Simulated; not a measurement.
# TmS2Rb, r2SCAN: a self-consistent calculation at fixed positions

Program: an electronic-structure code (development build), plane waves with its own PAW datasets. The cell is a known structure type with other elements put in, at an estimated volume. It was generated, and needn't be a real material.

## Input

Lengths are in Å, energies in eV and positions fractional. Keys for the starting density, mixing and convergence are left out.

```yaml
crystal:
  lattice:
    - [2.043418, 3.539301, 0.0]
    - [-2.043418, 3.539301, 0.0]
    - [0.0, -2.359534, 7.678752]
  atoms:
    - { symbol: Tm, position: [0.5, 0.5, 0.5] }
    - { symbol: S, position: [0.2312, 0.2312, 0.6936] }
    - { symbol: S, position: [0.7688, 0.7688, 0.3064] }
    - { symbol: Rb, position: [0.0, 0.0, 0.0] }
kpoints:
  mp_grid: { grid: [5, 5, 3], shift: [0.5, 0.5, 0.0] }
magnetization:
  spin_polarized: false
scf:
  occupations: { method: fermi_dirac }
  lower_state_search: "off"
hamiltonian:
  pseudopotentials: { kind: paw }
  xc: r2scan
basis:
  ecutwfc: 500
```

## Result

- Free energy: -18019.1534 eV per cell, -4504.7883 eV per atom (its zero depends on the PAW datasets)
- Energy extrapolated to zero smearing: -18018.9816 eV per cell
- Valence electrons: 44
- k-points at the start of the run: 24
- Spin: not polarised

Electrons near each atom are the smooth valence density's integral over a sphere (radii in Å: Tm 1.40, S 1.32, Rb 1.40). The spheres may overlap, only waves up to 11 Å⁻¹ are summed, and the values aren't ionic charges.

| Atom | Electrons |
|---|---|
| Tm 1 | 20.72 |
| S 2 | 5.33 |
| S 3 | 5.33 |
| Rb 4 | 7.46 |

Long-wave Fourier components of the smooth valence density, as its integral over the cell times exp(-iG·r), in electrons:

| h k l | d, Å | Re | Im |
|---|---|---|---|
| 0 0 1 | 7.679 | -17.3 | 0.00 |
| 0 0 2 | 3.839 | 17.3 | 0.00 |
| 1 0 0 | 3.498 | -11.2 | 0.00 |
| 0 1 0 | 3.498 | -11.2 | 0.00 |
| 1 1 -1 | 3.498 | -11.2 | 0.00 |
| 1 0 -1 | 3.383 | 15.2 | 0.00 |
| 0 1 -1 | 3.383 | 15.2 | 0.00 |
| 1 1 0 | 3.383 | 15.2 | 0.00 |
| 0 1 1 | 3.015 | 24.8 | 0.00 |
| 1 0 1 | 3.015 | 24.8 | 0.00 |
| 1 1 -2 | 3.015 | 24.8 | 0.00 |
| 0 1 -2 | 2.807 | -8.67 | 0.00 |
| 1 0 -2 | 2.807 | -8.67 | 0.00 |
| 1 1 1 | 2.807 | -8.67 | 0.00 |

A later search on this cell and these settings reached a state 2.2 meV per atom lower, so the state above isn't the ground state.
